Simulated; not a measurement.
# Co2Si2Tb2, PBE: a self-consistent calculation at fixed positions

Program: an electronic-structure code (development build), plane waves with its own PAW datasets. The cell is a known structure type with other elements put in, at an estimated volume. It was generated, and needn't be a real material.

## Input

Lengths are in Å, energies in eV and positions fractional. Keys for the starting density, mixing and convergence are left out.

```yaml
crystal:
  lattice:
    - [3.90579218, 0.0, 0.0]
    - [0.0, 3.90579218, 0.0]
    - [0.0, 0.0, 7.35112057]
  atoms:
    - { symbol: Co, position: [0.75, 0.25, 0.0] }
    - { symbol: Co, position: [0.25, 0.75, 0.0] }
    - { symbol: Si, position: [0.25, 0.25, 0.2324] }
    - { symbol: Si, position: [0.75, 0.75, 0.7676] }
    - { symbol: Tb, position: [0.25, 0.25, 0.6519] }
    - { symbol: Tb, position: [0.75, 0.75, 0.3481] }
kpoints:
  mp_grid: { grid: [5, 5, 3], shift: [0.0, 0.0, 0.0] }
magnetization:
  spin_polarized: false
scf:
  occupations: { method: fermi_dirac, width: 0.0932 }
hamiltonian:
  pseudopotentials: { kind: paw }
  xc: pbe
basis:
  ecutwfc: 420
```

## Result

- Free energy: -31403.6240 eV per cell, -5233.9373 eV per atom (its zero depends on the PAW datasets)
- Energy extrapolated to zero smearing: -31402.8450 eV per cell
- Valence electrons: 80
- k-points at the start of the run: 12
- Spin: not polarised

Electrons near each atom are the smooth valence density's integral over a sphere (radii in Å: Co 1.39, Si 1.40, Tb 1.40). The spheres may overlap, only waves up to 11 Å⁻¹ are summed, and the values aren't ionic charges.

| Atom | Electrons |
|---|---|
| Co 1 | 16.46 |
| Co 2 | 16.46 |
| Si 3 | 3.41 |
| Si 4 | 3.41 |
| Tb 5 | 16.94 |
| Tb 6 | 16.94 |

Long-wave Fourier components of the smooth valence density, as its integral over the cell times exp(-iG·r), in electrons:

| h k l | d, Å | Re | Im |
|---|---|---|---|
| 0 0 1 | 7.351 | 13.1 | 0.00 |
| 0 0 2 | 3.676 | 15.2 | 0.00 |
| 0 1 1 | 3.449 | 17.9 | 0.00 |
| 0 1 -1 | 3.449 | -17.9 | 0.00 |
| 1 0 1 | 3.449 | 17.9 | 0.00 |
| 1 0 -1 | 3.449 | -17.9 | 0.00 |
| 1 1 0 | 2.762 | 0.70 | 0.00 |
| 1 -1 0 | 2.762 | -0.70 | 0.00 |
| 0 1 2 | 2.677 | -20.2 | 0.00 |
| 0 1 -2 | 2.677 | 20.2 | 0.00 |
| 1 0 2 | 2.677 | -20.2 | 0.00 |
| 1 0 -2 | 2.677 | 20.2 | 0.00 |
| 1 1 1 | 2.585 | 34.9 | 0.00 |
| 1 1 -1 | 2.585 | 34.9 | 0.00 |

This state isn't known to be the ground state.
